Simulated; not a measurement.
# Ni8Ce2Cd2, PBE: a self-consistent calculation at fixed positions

Program: an electronic-structure code (development build), plane waves with its own PAW datasets. The cell is disordered. It was generated, and needn't be a real material.

## Input

Lengths are in Å, energies in eV and positions fractional. Keys for the starting density, mixing and convergence are left out.

```yaml
crystal:
  lattice:
    - [6.547325, 0.193718, 0.484051]
    - [-0.18441, 5.52874, 0.442432]
    - [-0.646208, -1.32994, 4.847155]
  atoms:
    - { symbol: Ni, position: [0.611012, 0.337721, 0.077948] }
    - { symbol: Ni, position: [0.795424, 0.653129, 0.835524] }
    - { symbol: Ni, position: [0.72258, 0.025354, 0.733488] }
    - { symbol: Ni, position: [0.936109, 0.314761, 0.959768] }
    - { symbol: Ni, position: [0.621096, 0.364973, 0.530264] }
    - { symbol: Ni, position: [0.395955, 0.160781, 0.732662] }
    - { symbol: Ni, position: [0.092639, 0.964546, 0.619309] }
    - { symbol: Ni, position: [0.088756, 0.680158, 0.102395] }
    - { symbol: Ce, position: [0.469417, 0.76601, 0.344966] }
    - { symbol: Ce, position: [0.116499, 0.466547, 0.548874] }
    - { symbol: Cd, position: [0.821879, 0.049021, 0.288269] }
    - { symbol: Cd, position: [0.206028, 0.086802, 0.11664] }
kpoints:
  mp_grid: { grid: [3, 4, 4], shift: [0.5, 0.0, 0.5] }
magnetization:
  spin_polarized: false
scf:
  occupations: { method: fermi_dirac }
  lower_state_search: "off"
hamiltonian:
  pseudopotentials: { kind: paw }
  xc: pbe
basis:
  ecutwfc: 420
```

## Result

- Free energy: -76374.3871 eV per cell, -6364.5323 eV per atom (its zero depends on the PAW datasets)
- Energy extrapolated to zero smearing: -76374.1493 eV per cell
- Valence electrons: 208
- k-points at the start of the run: 24
- Spin: not polarised

Electrons near each atom are the smooth valence density's integral over a sphere (radii in Å: Ni 1.38, Ce 1.40, Cd 1.40). The spheres may overlap, only waves up to 11 Å⁻¹ are summed, and the values aren't ionic charges.

| Atom | Electrons |
|---|---|
| Ni 1 | 17.97 |
| Ni 2 | 17.92 |
| Ni 3 | 18.15 |
| Ni 4 | 18.27 |
| Ni 5 | 18.00 |
| Ni 6 | 18.08 |
| Ni 7 | 17.89 |
| Ni 8 | 17.98 |
| Ce 9 | 9.59 |
| Ce 10 | 9.59 |
| Cd 11 | 19.28 |
| Cd 12 | 19.22 |

Long-wave Fourier components of the smooth valence density, as its integral over the cell times exp(-iG·r), in electrons:

| h k l | d, Å | Re | Im |
|---|---|---|---|
| 1 0 0 | 6.554 | 17.9 | 24.0 |
| 0 1 0 | 5.458 | 22.5 | -33.4 |
| 0 0 1 | 4.973 | 16.1 | 14.5 |
| 1 -1 0 | 4.214 | -2.42 | -35.0 |
| 1 1 0 | 4.174 | 18.1 | 9.27 |
| 1 0 -1 | 4.092 | 32.0 | 6.73 |
| 0 1 -1 | 4.061 | -19.7 | -8.36 |
| 1 0 1 | 3.843 | 6.97 | -4.76 |
| 1 1 -1 | 3.525 | -14.6 | 17.5 |
| 0 1 1 | 3.384 | -8.83 | 0.62 |
| 1 -1 1 | 3.383 | 4.49 | -2.96 |
| 2 0 0 | 3.277 | -12.2 | -26.7 |
| 1 -1 -1 | 3.070 | -27.5 | -17.4 |
| 1 1 1 | 2.947 | -17.9 | -39.5 |

This state isn't known to be the ground state.
